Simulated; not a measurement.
# Si8Ce4Mn4, PBE: a self-consistent calculation at fixed positions

Program: an electronic-structure code (development build), plane waves with its own PAW datasets. The cell is a slab in vacuum. It was generated, and needn't be a real material.

## Input

Lengths are in Å, energies in eV and positions fractional. Keys for the starting density, mixing and convergence are left out.

```yaml
crystal:
  lattice:
    - [5.743421, 0.0, 0.0]
    - [1.423659, -9.749109, 0.0]
    - [0.0, 0.0, 12.405527]
  atoms:
    - { symbol: Si, position: [0.625645, 0.970571, 0.073462] }
    - { symbol: Si, position: [0.084665, 0.101834, 0.283632] }
    - { symbol: Si, position: [0.830012, 0.152482, 0.135377] }
    - { symbol: Si, position: [0.29722, 0.278406, 0.344939] }
    - { symbol: Ce, position: [0.303952, 0.259368, 0.093472] }
    - { symbol: Ce, position: [0.762786, 0.389021, 0.301012] }
    - { symbol: Ce, position: [0.147954, 0.862621, 0.115243] }
    - { symbol: Ce, position: [0.617581, 0.998069, 0.326839] }
    - { symbol: Si, position: [0.682686, 0.75705, 0.159975] }
    - { symbol: Si, position: [0.141476, 0.880019, 0.365509] }
    - { symbol: Si, position: [0.773163, 0.37842, 0.047578] }
    - { symbol: Si, position: [0.236126, 0.510603, 0.254852] }
    - { symbol: Mn, position: [0.970334, 0.563458, 0.103211] }
    - { symbol: Mn, position: [0.438379, 0.690872, 0.311326] }
    - { symbol: Mn, position: [0.480331, 0.562741, 0.10356] }
    - { symbol: Mn, position: [0.934639, 0.692411, 0.314203] }
kpoints:
  mp_grid: { grid: [3, 2, 1], shift: [0.5, 0.0, 0.0] }
magnetization:
  spin_polarized: false
scf:
  occupations: { method: fermi_dirac }
  lower_state_search: "off"
hamiltonian:
  pseudopotentials: { kind: paw }
  xc: pbe
basis:
  ecutwfc: 420
```

## Result

- Free energy: -46981.8100 eV per cell, -2936.3631 eV per atom (its zero depends on the PAW datasets)
- Energy extrapolated to zero smearing: -46981.1776 eV per cell
- Valence electrons: 140
- k-points at the start of the run: 4
- Spin: not polarised

Electrons near each atom are the smooth valence density's integral over a sphere (radii in Å: Si 1.40, Ce 1.40, Mn 1.40). The spheres may overlap, only waves up to 11 Å⁻¹ are summed, and the values aren't ionic charges.

| Atom | Electrons |
|---|---|
| Si 1 | 3.36 |
| Si 2 | 3.54 |
| Si 3 | 3.51 |
| Si 4 | 3.29 |
| Ce 5 | 9.30 |
| Ce 6 | 9.30 |
| Ce 7 | 9.31 |
| Ce 8 | 9.31 |
| Si 9 | 3.63 |
| Si 10 | 3.38 |
| Si 11 | 3.37 |
| Si 12 | 3.59 |
| Mn 13 | 14.44 |
| Mn 14 | 14.43 |
| Mn 15 | 14.42 |
| Mn 16 | 14.43 |

Long-wave Fourier components of the smooth valence density, as the integral over the cell of the density times exp(-iG·r), in electrons:

| h k l | d, Å | Re | Im |
|---|---|---|---|
| 0 0 1 | 12.405 | 27.0 | -101 |
| 0 1 0 | 9.749 | -23.7 | 24.7 |
| 0 1 1 | 7.665 | 7.47 | 13.4 |
| 0 1 -1 | 7.665 | -36.3 | -19.5 |
| 0 0 2 | 6.203 | -25.0 | -14.4 |
| 1 0 0 | 5.683 | -1.46 | 1.18 |
| 1 1 0 | 5.251 | -0.38 | 0.34 |
| 0 1 2 | 5.233 | -3.77 | 1.58 |
| 0 1 -2 | 5.233 | 6.38 | -27.1 |
| 1 0 1 | 5.167 | 4.01 | -4.75 |
| 1 0 -1 | 5.167 | -0.97 | -6.71 |
| 0 2 0 | 4.875 | -0.73 | -16.7 |
| 1 1 1 | 4.836 | 0.19 | -0.39 |
| 1 1 -1 | 4.836 | 0.78 | 0.51 |

This state isn't known to be the ground state. Spin polarisation was switched off, and a magnetic state may lie much lower.
